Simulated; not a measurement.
# NiF6Pt, LDA: a self-consistent calculation at fixed positions

Program: an electronic-structure code (development build), plane waves with its own PAW datasets. The cell is strained, with displaced atoms. It was generated, and needn't be a real material.

## Input

Lengths are in Å, energies in eV and positions fractional. Keys for the starting density, mixing and convergence are left out.

```yaml
crystal:
  lattice:
    - [4.984853, 0.010797, -0.124421]
    - [-2.483076, 4.466164, -0.009852]
    - [-2.604392, 1.408158, 4.598344]
  atoms:
    - { symbol: Ni, position: [0.468538, 0.498187, 0.468767] }
    - { symbol: F, position: [0.273961, 0.152862, 0.735978] }
    - { symbol: F, position: [0.890269, 0.353723, 0.802999] }
    - { symbol: F, position: [0.629251, 0.7416, 0.758915] }
    - { symbol: F, position: [0.72663, 0.842939, 0.223464] }
    - { symbol: F, position: [0.075573, 0.593874, 0.241396] }
    - { symbol: F, position: [0.32641, 0.233827, 0.244914] }
    - { symbol: Pt, position: [0.038453, 0.015173, 0.999285] }
kpoints:
  mp_grid: { grid: [5, 4, 4], shift: [0.5, 0.0, 0.0] }
magnetization:
  spin_polarized: false
scf:
  occupations: { method: fermi_dirac }
  lower_state_search: "off"
hamiltonian:
  pseudopotentials: { kind: paw }
  xc: lda
basis:
  ecutwfc: 420
```

## Result

- Free energy: -22773.3282 eV per cell, -2846.6660 eV per atom (its zero depends on the PAW datasets)
- Energy extrapolated to zero smearing: -22773.2110 eV per cell
- Valence electrons: 78
- k-points at the start of the run: 42
- Spin: not polarised

Electrons near each atom are the smooth valence density's integral over a sphere (radii in Å: Ni 1.38, F 0.96, Pt 1.40). The spheres may overlap, only waves up to 11 Å⁻¹ are summed, and the values aren't ionic charges.

| Atom | Electrons |
|---|---|
| Ni 1 | 17.92 |
| F 2 | 6.68 |
| F 3 | 6.72 |
| F 4 | 6.65 |
| F 5 | 6.64 |
| F 6 | 6.68 |
| F 7 | 6.89 |
| Pt 8 | 17.84 |

Long-wave Fourier components of the smooth valence density, as its integral over the cell times exp(-iG·r), in electrons:

| h k l | d, Å | Re | Im |
|---|---|---|---|
| 0 0 1 | 4.554 | 2.12 | -3.19 |
| 0 1 0 | 4.290 | -3.45 | -2.74 |
| 1 -1 -1 | 4.174 | -2.39 | -0.15 |
| 1 0 0 | 4.080 | -0.71 | -5.90 |
| 1 0 -1 | 3.777 | 32.3 | 1.99 |
| 0 1 1 | 3.685 | 30.9 | 2.66 |
| 1 -1 0 | 3.621 | 32.6 | 2.06 |
| 0 1 -1 | 2.758 | 16.4 | -4.01 |
| 1 -1 -2 | 2.722 | 16.4 | -0.45 |
| 1 0 1 | 2.613 | 18.1 | 2.95 |
| 1 1 0 | 2.560 | 1.71 | -2.86 |
| 1 -2 -1 | 2.554 | 10.0 | -0.61 |
| 2 -1 -1 | 2.490 | 10.9 | -0.65 |
| 1 0 -2 | 2.380 | -1.87 | -0.91 |

This state isn't known to be the ground state.
